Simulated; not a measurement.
# O3Au3La3, revPBE: a self-consistent calculation at fixed positions

Program: an electronic-structure code (development build), plane waves with its own PAW datasets. The cell is a known structure type with other elements put in, at an estimated volume. It was generated, and needn't be a real material.

## Input

Lengths are in Å, energies in eV and positions fractional. Keys for the starting density, mixing and convergence are left out.

```yaml
crystal:
  lattice:
    - [3.625669, 6.279841, 0.0]
    - [-3.625669, 6.279841, 0.0]
    - [0.0, 0.0, 3.835959]
  atoms:
    - { symbol: O, position: [0.75076, 0.24924, 0.5] }
    - { symbol: O, position: [0.24924, 0.0, 0.5] }
    - { symbol: O, position: [0.0, 0.75076, 0.5] }
    - { symbol: Au, position: [0.0, 0.0, 0.0] }
    - { symbol: La, position: [0.40929, 0.59071, 0.0] }
    - { symbol: La, position: [0.59071, 0.0, 0.0] }
    - { symbol: La, position: [0.0, 0.40929, 0.0] }
    - { symbol: Au, position: [0.6667, 0.6666, 0.5] }
    - { symbol: Au, position: [0.3333, 0.3334, 0.5] }
kpoints:
  mp_grid: { grid: [3, 3, 5], shift: [0.0, 0.0, 0.0] }
magnetization:
  spin_polarized: false
scf:
  occupations: { method: fermi_dirac }
  lower_state_search: "off"
hamiltonian:
  pseudopotentials: { kind: paw }
  xc: revpbe
basis:
  ecutwfc: 420
```

## Result

- Free energy: -59953.7785 eV per cell, -6661.5309 eV per atom (its zero depends on the PAW datasets)
- Energy extrapolated to zero smearing: -59953.7098 eV per cell
- Valence electrons: 108
- k-points at the start of the run: 12
- Spin: not polarised

Electrons near each atom are the smooth valence density's integral over a sphere (radii in Å: O 0.95, Au 1.40, La 1.40). The spheres may overlap, only waves up to 11 Å⁻¹ are summed, and the values aren't ionic charges.

| Atom | Electrons |
|---|---|
| O 1 | 5.39 |
| O 2 | 5.39 |
| O 3 | 5.39 |
| Au 4 | 17.68 |
| La 5 | 8.27 |
| La 6 | 8.27 |
| La 7 | 8.27 |
| Au 8 | 18.08 |
| Au 9 | 18.08 |

Long-wave Fourier components of the smooth valence density, as its integral over the cell times exp(-iG·r), in electrons:

| h k l | d, Å | Re | Im |
|---|---|---|---|
| 1 0 0 | 6.280 | 0.03 | 0.00 |
| 1 1 0 | 6.280 | 0.03 | 0.00 |
| 0 0 1 | 3.836 | -12.4 | 0.00 |
| 1 -1 0 | 3.626 | 29.1 | 0.58 |
| 1 2 0 | 3.626 | 29.1 | 0.58 |
| 2 1 0 | 3.626 | 29.1 | -0.58 |
| 0 1 1 | 3.274 | 17.2 | 0.00 |
| 0 1 -1 | 3.274 | 17.2 | 0.00 |
| 1 0 1 | 3.274 | 17.2 | 0.00 |
| 1 0 -1 | 3.274 | 17.2 | 0.00 |
| 1 1 1 | 3.274 | 17.2 | 0.00 |
| 1 1 -1 | 3.274 | 17.2 | 0.00 |
| 0 2 0 | 3.140 | 3.26 | 0.00 |
| 2 0 0 | 3.140 | 3.23 | 0.00 |

This state isn't known to be the ground state.
